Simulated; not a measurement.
# Co4Rh4As3P, a composed functional: a self-consistent calculation at fixed positions

Program: an electronic-structure code (development build), plane waves with its own PAW datasets. The cell is a crystal's, with a point defect. It was generated, and needn't be a real material.

## Input

Lengths are in Å, energies in eV and positions fractional. Keys for the starting density, mixing and convergence are left out.

```yaml
crystal:
  lattice:
    - [5.85502, 0.000545, -0.000627]
    - [0.000345, 3.70684, 0.000436]
    - [-0.000745, 0.000818, 6.955465]
  atoms:
    - { symbol: Co, position: [0.855875, 0.26417, 0.061163] }
    - { symbol: Co, position: [0.647841, 0.777553, 0.577854] }
    - { symbol: Co, position: [0.364477, 0.235446, 0.434614] }
    - { symbol: Co, position: [0.168506, 0.74294, 0.959494] }
    - { symbol: Rh, position: [0.963349, 0.24644, 0.687505] }
    - { symbol: Rh, position: [0.537325, 0.70573, 0.195988] }
    - { symbol: Rh, position: [0.470329, 0.190905, 0.824908] }
    - { symbol: Rh, position: [0.033927, 0.71365, 0.302849] }
    - { symbol: As, position: [0.225466, 0.251644, 0.131611] }
    - { symbol: As, position: [0.240815, 0.708791, 0.642569] }
    - { symbol: P, position: [0.734872, 0.312004, 0.367509] }
    - { symbol: As, position: [0.720003, 0.772029, 0.854417] }
kpoints:
  mp_grid: { grid: [3, 5, 3], shift: [0.0, 0.5, 0.5] }
magnetization:
  spin_polarized: false
scf:
  occupations: { method: cold, width: 0.0155 }
  lower_state_search: "off"
hamiltonian:
  pseudopotentials: { kind: paw }
  xc:
    exchange: { pbe: { weight: 1.0, kappa: 0.495, mu: 0.1638 } }
    correlation: lda
total_charge: -2
basis:
  ecutwfc: 420
```

## Result

- Free energy: -61448.6503 eV per cell, -5120.7209 eV per atom (its zero depends on the PAW datasets)
- Energy extrapolated to zero smearing: -61448.6499 eV per cell
- Valence electrons: 188
- k-points at the start of the run: 23
- Spin: not polarised

Electrons near each atom are the smooth valence density's integral over a sphere (radii in Å: Co 1.39, Rh 1.40, As 1.40, P 1.39). The spheres may overlap, only waves up to 11 Å⁻¹ are summed, and the values aren't ionic charges.

| Atom | Electrons |
|---|---|
| Co 1 | 17.39 |
| Co 2 | 17.72 |
| Co 3 | 17.35 |
| Co 4 | 17.54 |
| Rh 5 | 16.62 |
| Rh 6 | 16.74 |
| Rh 7 | 16.93 |
| Rh 8 | 16.72 |
| As 9 | 15.20 |
| As 10 | 14.82 |
| P 11 | 5.46 |
| As 12 | 15.42 |

Long-wave Fourier components of the smooth valence density, as its integral over the cell times exp(-iG·r), in electrons:

| h k l | d, Å | Re | Im |
|---|---|---|---|
| 0 0 1 | 6.955 | 9.05 | 6.46 |
| 1 0 0 | 5.855 | -2.46 | -9.12 |
| 1 0 -1 | 4.480 | 21.2 | 6.45 |
| 1 0 1 | 4.479 | 2.47 | -1.69 |
| 0 1 0 | 3.707 | -2.10 | 8.43 |
| 0 0 2 | 3.478 | -2.30 | -11.8 |
| 0 1 1 | 3.272 | -4.10 | 4.98 |
| 0 1 -1 | 3.271 | 3.87 | -15.3 |
| 1 1 0 | 3.132 | -13.3 | -0.96 |
| 1 -1 0 | 3.132 | -0.18 | 7.02 |
| 1 0 -2 | 2.990 | -3.11 | 5.54 |
| 1 0 2 | 2.990 | 3.25 | -13.0 |
| 2 0 0 | 2.928 | -6.43 | -6.91 |
| 1 1 1 | 2.856 | 13.8 | -4.35 |

This state isn't known to be the ground state.
